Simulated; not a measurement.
# Ba3P3Na3, PBE: a self-consistent calculation at fixed positions

Program: an electronic-structure code (development build), plane waves with its own PAW datasets. The cell is strained, with displaced atoms. It was generated, and needn't be a real material.

## Input

Lengths are in Å, energies in eV and positions fractional. Keys for the starting density, mixing and convergence are left out.

```yaml
crystal:
  lattice:
    - [3.978755, 6.846099, -0.083682]
    - [-4.025992, 6.873372, -0.025226]
    - [-0.034425, -0.03703, 4.696835]
  atoms:
    - { symbol: Ba, position: [0.581375, 0.409815, 0.514041] }
    - { symbol: Ba, position: [0.408491, 0.994345, 0.482773] }
    - { symbol: Ba, position: [0.999616, 0.590807, 0.521009] }
    - { symbol: P, position: [0.340524, 0.343737, 0.97736] }
    - { symbol: P, position: [0.666611, 0.663283, 0.010356] }
    - { symbol: Na, position: [0.228108, 0.756376, 0.017627] }
    - { symbol: Na, position: [0.764769, 0.995808, 0.995362] }
    - { symbol: Na, position: [0.009417, 0.240965, 0.00705] }
    - { symbol: P, position: [0.978461, 0.020761, 0.484285] }
kpoints:
  mp_grid: { grid: [3, 3, 4], shift: [0.0, 0.5, 0.0] }
magnetization:
  spin_polarized: false
scf:
  occupations: { method: fermi_dirac }
  lower_state_search: "off"
hamiltonian:
  pseudopotentials: { kind: paw }
  xc: pbe
basis:
  ecutwfc: 420
```

## Result

- Free energy: -24581.9957 eV per cell, -2731.3329 eV per atom (its zero depends on the PAW datasets)
- Energy extrapolated to zero smearing: -24581.9953 eV per cell
- Valence electrons: 72
- k-points at the start of the run: 19
- Spin: not polarised

Electrons near each atom are the smooth valence density's integral over a sphere (radii in Å: Ba 1.40, P 1.39, Na 1.40). The spheres may overlap, only waves up to 11 Å⁻¹ are summed, and the values aren't ionic charges.

| Atom | Electrons |
|---|---|
| Ba 1 | 7.40 |
| Ba 2 | 7.37 |
| Ba 3 | 7.38 |
| P 4 | 4.36 |
| P 5 | 4.33 |
| Na 6 | 8.31 |
| Na 7 | 8.33 |
| Na 8 | 8.31 |
| P 9 | 4.34 |

Long-wave Fourier components of the smooth valence density, as the integral over the cell of the density times exp(-iG·r), in electrons:

| h k l | d, Å | Re | Im |
|---|---|---|---|
| 0 1 0 | 6.934 | 3.28 | 0.05 |
| 1 0 0 | 6.892 | 4.34 | -0.13 |
| 1 1 0 | 6.859 | 4.07 | 1.14 |
| 0 0 1 | 4.696 | 8.43 | -0.36 |
| 1 -1 0 | 4.002 | -2.74 | 4.03 |
| 1 2 0 | 3.982 | -4.53 | 2.63 |
| 2 1 0 | 3.958 | -3.99 | -3.47 |
| 1 0 -1 | 3.919 | 7.53 | -0.30 |
| 1 1 -1 | 3.904 | 7.14 | 1.51 |
| 0 1 1 | 3.897 | 6.25 | -1.30 |
| 0 1 -1 | 3.880 | 4.55 | 2.18 |
| 1 1 1 | 3.846 | 3.79 | -0.14 |
| 1 0 1 | 3.844 | 5.66 | -0.51 |
| 0 2 0 | 3.467 | 1.32 | -0.07 |

This state isn't known to be the ground state.
